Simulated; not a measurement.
# Sb2S2Pb2, LDA: a self-consistent calculation at fixed positions

Program: an electronic-structure code (development build), plane waves with its own PAW datasets. The cell is a known structure type with other elements put in, then strained and with its atoms displaced. It was generated, and needn't be a real material.

## Input

Lengths are in Å, energies in eV and positions fractional. Keys for the starting density, mixing and convergence are left out.

```yaml
crystal:
  lattice:
    - [7.181439, 0.014227, -0.071552]
    - [0.362171, 5.648592, 3.615566]
    - [-1.156755, -0.96742, 3.635896]
  atoms:
    - { symbol: Sb, position: [0.757496, 0.510021, 0.621361] }
    - { symbol: Sb, position: [0.235717, 0.480787, 0.389439] }
    - { symbol: S, position: [0.095101, 0.245035, 0.919547] }
    - { symbol: S, position: [0.902976, 0.757611, 0.069683] }
    - { symbol: Pb, position: [0.626234, 0.209185, 0.198971] }
    - { symbol: Pb, position: [0.363729, 0.797628, 0.811261] }
kpoints:
  mp_grid: { grid: [3, 3, 5], shift: [0.5, 0.5, 0.0] }
magnetization:
  spin_polarized: false
scf:
  occupations: { method: fermi_dirac }
  lower_state_search: "off"
hamiltonian:
  pseudopotentials: { kind: paw }
  xc: lda
basis:
  ecutwfc: 420
```

## Result

- Free energy: -37614.4208 eV per cell, -6269.0701 eV per atom (its zero depends on the PAW datasets)
- Energy extrapolated to zero smearing: -37614.3529 eV per cell
- Valence electrons: 70
- k-points at the start of the run: 23
- Spin: not polarised

Electrons near each atom are the smooth valence density's integral over a sphere (radii in Å: Sb 1.40, S 1.32, Pb 1.40). The spheres may overlap, only waves up to 11 Å⁻¹ are summed, and the values aren't ionic charges.

| Atom | Electrons |
|---|---|
| Sb 1 | 13.01 |
| Sb 2 | 13.01 |
| S 3 | 5.13 |
| S 4 | 5.10 |
| Pb 5 | 11.95 |
| Pb 6 | 11.93 |

Long-wave Fourier components of the smooth valence density, as its integral over the cell times exp(-iG·r), in electrons:

| h k l | d, Å | Re | Im |
|---|---|---|---|
| 1 0 0 | 6.770 | -6.17 | -0.41 |
| 0 1 0 | 6.389 | -18.9 | -0.88 |
| 1 1 0 | 5.027 | 2.70 | -0.05 |
| 1 -1 0 | 4.341 | -12.4 | -0.90 |
| 1 0 -1 | 3.705 | -0.64 | -0.46 |
| 0 1 1 | 3.623 | 2.94 | 0.77 |
| 1 -1 -1 | 3.595 | -5.70 | -0.31 |
| 0 0 1 | 3.572 | -3.00 | 0.51 |
| 2 0 0 | 3.385 | -18.2 | -0.87 |
| 0 2 0 | 3.195 | -0.90 | 1.72 |
| 2 1 0 | 3.190 | -2.69 | 0.62 |
| 1 2 0 | 3.067 | 14.4 | 0.23 |
| 2 0 -1 | 3.002 | 27.5 | 2.40 |
| 1 1 -1 | 2.920 | -22.4 | -1.02 |

This state isn't known to be the ground state.
